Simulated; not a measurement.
# Sr2Ni2O4, r2SCAN: a self-consistent calculation at fixed positions

Program: an electronic-structure code (development build), plane waves with its own PAW datasets. The cell matches entry 2002309 of the Crystallography Open Database, at 1.048 times its volume per atom.

## Input

Lengths are in Å, energies in eV and positions fractional. Keys for the starting density, mixing and convergence are left out.

```yaml
crystal:
  lattice:
    - [1.818933, 8.31091366, 0.0]
    - [1.818933, -8.31091366, 0.0]
    - [0.0, 0.0, -3.9771699]
  atoms:
    - { symbol: Sr, position: [0.331, 0.669, 0.75] }
    - { symbol: Sr, position: [0.669, 0.331, 0.25] }
    - { symbol: Ni, position: [0.061, 0.939, 0.75], spin: 2.0 }
    - { symbol: Ni, position: [0.939, 0.061, 0.25], spin: 2.0 }
    - { symbol: O, position: [0.945, 0.055, 0.75] }
    - { symbol: O, position: [0.055, 0.945, 0.25] }
    - { symbol: O, position: [0.181, 0.819, 0.75] }
    - { symbol: O, position: [0.819, 0.181, 0.25] }
kpoints:
  mp_grid: { grid: [5, 5, 5], shift: [0.5, 0.5, 0.5] }
magnetization:
  spin_polarized: true
scf:
  occupations: { method: fermi_dirac }
hamiltonian:
  pseudopotentials: { kind: paw }
  xc: r2scan
basis:
  ecutwfc: 500
```

## Result

- Free energy: -21080.5218 eV per cell, -2635.0652 eV per atom (its zero depends on the PAW datasets)
- Energy extrapolated to zero smearing: -21080.5122 eV per cell
- Valence electrons: 80
- k-points at the start of the run: 63 (the crystal's symmetry wasn't imposed)
- Spin: collinear, with every site's spin moment under 0.01 μB

Electrons near each atom are the smooth valence density's integral over a sphere (radii in Å: Sr 1.40, Ni 1.38, O 0.95). The spheres may overlap, only waves up to 11 Å⁻¹ are summed, and the values aren't ionic charges.

| Atom | Electrons |
|---|---|
| Sr 1 | 8.09 |
| Sr 2 | 8.09 |
| Ni 3 | 17.80 |
| Ni 4 | 17.80 |
| O 5 | 5.69 |
| O 6 | 5.69 |
| O 7 | 5.64 |
| O 8 | 5.64 |

Long-wave Fourier components of the smooth valence density, as its integral over the cell times exp(-iG·r), in electrons:

| h k l | d, Å | Re | Im |
|---|---|---|---|
| 1 -1 0 | 8.311 | 17.0 | 0.00 |
| 2 -2 0 | 4.155 | -4.32 | 0.00 |
| 1 -1 1 | 3.587 | 11.9 | 0.00 |
| 1 -1 -1 | 3.587 | -11.9 | 0.00 |
| 0 1 0 | 3.554 | 34.8 | 0.00 |
| 1 0 0 | 3.554 | 34.8 | 0.00 |
| 1 -2 0 | 3.041 | 16.2 | 0.00 |
| 2 -1 0 | 3.041 | 16.2 | 0.00 |
| 2 -2 1 | 2.873 | 17.0 | 0.00 |
| 2 -2 -1 | 2.873 | -17.0 | 0.00 |
| 3 -3 0 | 2.770 | -5.63 | 0.00 |
| 0 1 1 | 2.650 | -21.2 | 0.00 |
| 0 1 -1 | 2.650 | 21.2 | 0.00 |
| 1 0 1 | 2.650 | 21.2 | 0.00 |

This state isn't known to be the ground state.
